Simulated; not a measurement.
# Hg2Cl8PdRb2, PBEsol: a self-consistent calculation at fixed positions

Program: an electronic-structure code (development build), plane waves with its own PAW datasets. The cell is disordered. It was generated, and needn't be a real material.

## Input

Lengths are in Å, energies in eV and positions fractional. Keys for the starting density, mixing and convergence are left out.

```yaml
crystal:
  lattice:
    - [7.37961, -1.387612, -0.048175]
    - [-1.326628, 8.093802, -1.568038]
    - [-0.222664, -1.438305, 6.977884]
  atoms:
    - { symbol: Hg, position: [0.65302, 0.638035, 0.393588] }
    - { symbol: Hg, position: [0.500472, 0.621743, 0.988759] }
    - { symbol: Cl, position: [0.869306, 0.993331, 0.767669] }
    - { symbol: Cl, position: [0.216561, 0.366801, 0.322251] }
    - { symbol: Cl, position: [0.13374, 0.106508, 0.509722] }
    - { symbol: Cl, position: [0.432394, 0.744397, 0.695054] }
    - { symbol: Cl, position: [0.064959, 0.980062, 0.103411] }
    - { symbol: Cl, position: [0.730045, 0.984499, 0.109345] }
    - { symbol: Pd, position: [0.10794, 0.70323, 0.228166] }
    - { symbol: Rb, position: [0.478232, 0.188884, 0.964862] }
    - { symbol: Rb, position: [0.821311, 0.345838, 0.56398] }
    - { symbol: Cl, position: [0.10581, 0.344951, 0.947377] }
    - { symbol: Cl, position: [0.102347, 0.794018, 0.691903] }
kpoints:
  mp_grid: { grid: [3, 3, 3], shift: [0.5, 0.5, 0.0] }
magnetization:
  spin_polarized: false
scf:
  occupations: { method: fermi_dirac }
  lower_state_search: "off"
hamiltonian:
  pseudopotentials: { kind: paw }
  xc: pbesol
basis:
  ecutwfc: 420
```

## Result

- Free energy: -49164.3878 eV per cell, -3781.8760 eV per atom (its zero depends on the PAW datasets)
- Energy extrapolated to zero smearing: -49164.1571 eV per cell
- Valence electrons: 132
- k-points at the start of the run: 14
- Spin: not polarised

Electrons near each atom are the smooth valence density's integral over a sphere (radii in Å: Hg 1.40, Cl 1.28, Pd 1.40, Rb 1.40). The spheres may overlap, only waves up to 11 Å⁻¹ are summed, and the values aren't ionic charges.

| Atom | Electrons |
|---|---|
| Hg 1 | 18.42 |
| Hg 2 | 18.42 |
| Cl 3 | 6.03 |
| Cl 4 | 6.06 |
| Cl 5 | 5.99 |
| Cl 6 | 6.07 |
| Cl 7 | 6.03 |
| Cl 8 | 6.14 |
| Pd 9 | 16.76 |
| Rb 10 | 7.45 |
| Rb 11 | 7.43 |
| Cl 12 | 6.04 |
| Cl 13 | 6.04 |

Long-wave Fourier components of the smooth valence density, as its integral over the cell times exp(-iG·r), in electrons:

| h k l | d, Å | Re | Im |
|---|---|---|---|
| 0 1 0 | 7.223 | -13.8 | 29.4 |
| 1 0 0 | 7.005 | -1.02 | -2.38 |
| 0 0 1 | 6.542 | 9.42 | -14.8 |
| 1 -1 0 | 6.286 | 23.0 | 10.5 |
| 0 1 -1 | 6.235 | -8.48 | -11.9 |
| 1 0 -1 | 5.163 | -9.53 | -3.93 |
| 1 -1 1 | 5.123 | -7.71 | 7.94 |
| 1 0 1 | 4.473 | -14.8 | -15.5 |
| 1 1 0 | 4.312 | 16.7 | -10.7 |
| 1 1 -1 | 4.299 | -0.67 | 10.9 |
| 1 -1 -1 | 4.108 | 8.13 | 16.1 |
| 0 1 1 | 4.105 | 16.5 | 11.6 |
| 1 -2 1 | 3.936 | 12.1 | 9.50 |
| 0 2 -1 | 3.880 | 21.8 | -7.31 |

This state isn't known to be the ground state.
